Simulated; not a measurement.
# Tl2Ga2Se4NaF6P, a composed functional: a self-consistent calculation at fixed positions

Program: an electronic-structure code (development build), plane waves with its own PAW datasets. The cell is a stack of two films. It was generated, and needn't be a real material.

## Input

Lengths are in Å, energies in eV and positions fractional. Keys for the starting density, mixing and convergence are left out.

```yaml
crystal:
  lattice:
    - [6.040683, -0.226764, -0.160974]
    - [3.155619, -5.346459, -0.134655]
    - [-0.302287, 0.121734, 11.169751]
  atoms:
    - { symbol: Tl, position: [0.471782, 0.824093, 0.053021] }
    - { symbol: Tl, position: [0.499398, 0.308463, 0.048297] }
    - { symbol: Ga, position: [0.964819, 0.093168, 0.368386] }
    - { symbol: Ga, position: [0.991136, 0.558882, 0.369647] }
    - { symbol: Se, position: [0.972796, 0.844556, 0.549291] }
    - { symbol: Se, position: [0.654676, 0.506948, 0.357633] }
    - { symbol: Se, position: [0.93865, 0.85046, 0.163161] }
    - { symbol: Se, position: [0.291941, 0.18331, 0.35922] }
    - { symbol: Na, position: [0.546743, 0.893944, 0.678949] }
    - { symbol: F, position: [0.363312, 0.682123, 0.781989] }
    - { symbol: F, position: [0.497398, 0.413701, 0.91422] }
    - { symbol: F, position: [0.07402, 0.433692, 0.907929] }
    - { symbol: F, position: [0.934769, 0.681613, 0.783173] }
    - { symbol: F, position: [0.060756, 0.83239, 0.900051] }
    - { symbol: F, position: [0.328991, 0.287789, 0.77713] }
    - { symbol: P, position: [0.185989, 0.571145, 0.839351] }
kpoints:
  mp_grid: { grid: [4, 4, 2], shift: [0.0, 0.0, 0.5] }
magnetization:
  spin_polarized: false
scf:
  occupations: { method: fermi_dirac }
  lower_state_search: "off"
hamiltonian:
  pseudopotentials: { kind: paw }
  xc: { exchange: { rpbe: 0.17, rpw86: 0.83 }, correlation: lda }
basis:
  ecutwfc: 420
```

## Result

- Free energy: -60278.9446 eV per cell, -3767.4340 eV per atom (its zero depends on the PAW datasets)
- Energy extrapolated to zero smearing: -60278.9247 eV per cell
- Valence electrons: 172
- k-points at the start of the run: 16
- Spin: not polarised

Electrons near each atom are the smooth valence density's integral over a sphere (radii in Å: Tl 1.40, Ga 1.40, Se 1.40, Na 1.40, F 0.96, P 1.39). The spheres may overlap, only waves up to 11 Å⁻¹ are summed, and the values aren't ionic charges.

| Atom | Electrons |
|---|---|
| Tl 1 | 11.21 |
| Tl 2 | 12.30 |
| Ga 3 | 12.21 |
| Ga 4 | 12.57 |
| Se 5 | 15.00 |
| Se 6 | 15.29 |
| Se 7 | 14.95 |
| Se 8 | 15.41 |
| Na 9 | 8.20 |
| F 10 | 6.80 |
| F 11 | 7.13 |
| F 12 | 6.91 |
| F 13 | 7.07 |
| F 14 | 6.95 |
| F 15 | 6.86 |
| P 16 | 11.95 |

Long-wave Fourier components of the smooth valence density, as its integral over the cell times exp(-iG·r), in electrons:

| h k l | d, Å | Re | Im |
|---|---|---|---|
| 0 0 1 | 11.156 | -0.33 | -15.7 |
| 0 0 2 | 5.578 | -2.45 | 38.9 |
| 1 1 0 | 5.367 | -3.19 | 26.6 |
| 0 1 0 | 5.224 | -4.18 | 19.4 |
| 1 0 0 | 5.085 | 14.7 | -7.11 |
| 1 1 -1 | 4.947 | 21.9 | 17.9 |
| 0 1 -1 | 4.765 | 6.64 | 8.20 |
| 1 1 1 | 4.733 | -7.41 | 10.3 |
| 0 1 1 | 4.697 | -24.0 | -2.47 |
| 1 0 -1 | 4.690 | -39.0 | 1.21 |
| 1 0 1 | 4.566 | -9.25 | -21.3 |
| 1 1 -2 | 3.982 | -4.42 | 8.49 |
| 0 1 -2 | 3.849 | -23.9 | 32.2 |
| 1 0 -2 | 3.826 | -16.1 | -10.5 |

This state isn't known to be the ground state.
